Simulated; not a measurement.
# F6KTl2Mo, r2SCAN: a self-consistent calculation at fixed positions

Program: an electronic-structure code (development build), plane waves with its own PAW datasets. The cell is strained, with displaced atoms. It was generated, and needn't be a real material.

## Input

Lengths are in Å, energies in eV and positions fractional. Keys for the starting density, mixing and convergence are left out.

```yaml
crystal:
  lattice:
    - [0.004966, 4.422392, 4.548475]
    - [4.523469, 0.059746, 4.493694]
    - [4.528611, 4.372754, 0.054604]
  atoms:
    - { symbol: F, position: [0.716231, 0.260492, 0.263399] }
    - { symbol: F, position: [0.225682, 0.795645, 0.221972] }
    - { symbol: F, position: [0.246041, 0.728965, 0.759658] }
    - { symbol: F, position: [0.790913, 0.2233, 0.76908] }
    - { symbol: F, position: [0.223808, 0.264265, 0.725021] }
    - { symbol: F, position: [0.771712, 0.740905, 0.237789] }
    - { symbol: K, position: [0.545377, 0.508785, 0.500478] }
    - { symbol: Tl, position: [0.223178, 0.288189, 0.255145] }
    - { symbol: Tl, position: [0.792214, 0.742422, 0.760628] }
    - { symbol: Mo, position: [0.011533, 0.971418, 0.983059] }
kpoints:
  mp_grid: { grid: [4, 4, 4], shift: [0.5, 0.0, 0.5] }
magnetization:
  spin_polarized: false
scf:
  occupations: { method: methfessel_paxton, width: 0.1249 }
  lower_state_search: "off"
hamiltonian:
  pseudopotentials: { kind: paw }
  xc: r2scan
basis:
  ecutwfc: 500
```

## Result

- Free energy: -34288.4646 eV per cell, -3428.8465 eV per atom (its zero depends on the PAW datasets)
- Energy extrapolated to zero smearing: -34288.4578 eV per cell
- Valence electrons: 91
- k-points at the start of the run: 32
- Spin: not polarised

Electrons near each atom are the smooth valence density's integral over a sphere (radii in Å: F 0.96, K 1.40, Tl 1.40, Mo 1.40). The spheres may overlap, only waves up to 11 Å⁻¹ are summed, and the values aren't ionic charges.

| Atom | Electrons |
|---|---|
| F 1 | 6.68 |
| F 2 | 6.71 |
| F 3 | 6.73 |
| F 4 | 6.78 |
| F 5 | 6.68 |
| F 6 | 6.75 |
| K 7 | 8.23 |
| Tl 8 | 11.09 |
| Tl 9 | 11.08 |
| Mo 10 | 12.60 |

Long-wave Fourier components of the smooth valence density, as its integral over the cell times exp(-iG·r), in electrons:

| h k l | d, Å | Re | Im |
|---|---|---|---|
| 1 1 1 | 5.197 | 5.09 | 4.92 |
| 1 0 0 | 5.189 | 11.7 | 0.74 |
| 0 0 1 | 5.111 | 5.25 | 1.11 |
| 0 1 0 | 5.103 | 1.40 | 2.30 |
| 0 1 1 | 4.524 | 10.6 | 6.62 |
| 1 1 0 | 4.493 | 10.4 | 2.10 |
| 1 0 1 | 4.367 | 11.8 | 2.72 |
| 1 0 -1 | 3.188 | 16.3 | -4.80 |
| 1 2 1 | 3.188 | 15.0 | -7.19 |
| 2 1 1 | 3.171 | 15.5 | -3.04 |
| 1 1 2 | 3.145 | 15.3 | 0.37 |
| 1 -1 0 | 3.138 | 16.2 | -3.24 |
| 0 1 -1 | 3.093 | 16.9 | 3.23 |
| 1 2 2 | 2.725 | 3.98 | 5.47 |

This state isn't known to be the ground state.
